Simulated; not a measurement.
# LaGa6Ba2Ru, PBE: a self-consistent calculation at fixed positions

Program: an electronic-structure code (development build), plane waves with its own PAW datasets. The cell is a known structure type with other elements put in, then strained and with its atoms displaced. It was generated, and needn't be a real material.

## Input

Lengths are in Å, energies in eV and positions fractional. Keys for the starting density, mixing and convergence are left out.

```yaml
crystal:
  lattice:
    - [3.245858, 3.38606, 4.71514]
    - [3.273557, -3.347185, 4.687004]
    - [6.589688, -0.024119, -0.011622]
  atoms:
    - { symbol: La, position: [0.49981, 0.498488, 0.001233] }
    - { symbol: Ga, position: [0.202049, 0.731235, 0.329676] }
    - { symbol: Ga, position: [0.817635, 0.255134, 0.689293] }
    - { symbol: Ga, position: [0.819239, 0.242972, 0.244002] }
    - { symbol: Ga, position: [0.21258, 0.744799, 0.762653] }
    - { symbol: Ba, position: [0.751802, 0.746003, 0.243058] }
    - { symbol: Ba, position: [0.235259, 0.267295, 0.760106] }
    - { symbol: Ru, position: [0.99086, 0.009613, 0.49736] }
    - { symbol: Ga, position: [0.27708, 0.169567, 0.27928] }
    - { symbol: Ga, position: [0.739801, 0.799088, 0.720521] }
kpoints:
  mp_grid: { grid: [3, 4, 4], shift: [0.5, 0.0, 0.0] }
magnetization:
  spin_polarized: false
scf:
  occupations: { method: fermi_dirac }
  lower_state_search: "off"
hamiltonian:
  pseudopotentials: { kind: paw }
  xc: pbe
basis:
  ecutwfc: 420
```

## Result

- Free energy: -46719.6292 eV per cell, -4671.9629 eV per atom (its zero depends on the PAW datasets)
- Energy extrapolated to zero smearing: -46719.5178 eV per cell
- Valence electrons: 125
- k-points at the start of the run: 26
- Spin: not polarised

Electrons near each atom are the smooth valence density's integral over a sphere (radii in Å: La 1.40, Ga 1.40, Ba 1.40, Ru 1.40). The spheres may overlap, only waves up to 11 Å⁻¹ are summed, and the values aren't ionic charges.

| Atom | Electrons |
|---|---|
| La 1 | 8.87 |
| Ga 2 | 12.53 |
| Ga 3 | 12.62 |
| Ga 4 | 12.86 |
| Ga 5 | 12.43 |
| Ba 6 | 7.50 |
| Ba 7 | 7.51 |
| Ru 8 | 16.71 |
| Ga 9 | 12.53 |
| Ga 10 | 12.48 |

Long-wave Fourier components of the smooth valence density, as its integral over the cell times exp(-iG·r), in electrons:

| h k l | d, Å | Re | Im |
|---|---|---|---|
| 1 0 0 | 5.505 | 19.3 | -0.30 |
| 0 1 0 | 5.448 | 12.1 | -0.02 |
| 0 0 1 | 5.421 | -17.5 | 0.28 |
| 1 1 1 | 5.375 | -15.1 | 0.25 |
| 0 1 1 | 4.727 | -30.6 | -2.94 |
| 1 1 0 | 4.707 | 27.4 | -2.58 |
| 1 0 1 | 4.691 | -29.4 | 0.65 |
| 1 -1 0 | 3.366 | 3.84 | 3.85 |
| 1 0 -1 | 3.359 | -8.95 | -0.53 |
| 2 1 1 | 3.324 | -6.63 | -1.52 |
| 0 1 -1 | 3.321 | -5.14 | 2.02 |
| 1 2 1 | 3.312 | -6.31 | 3.43 |
| 1 1 2 | 3.295 | 6.62 | 5.37 |
| 1 -1 -1 | 2.876 | 6.16 | -1.49 |

This state isn't known to be the ground state.
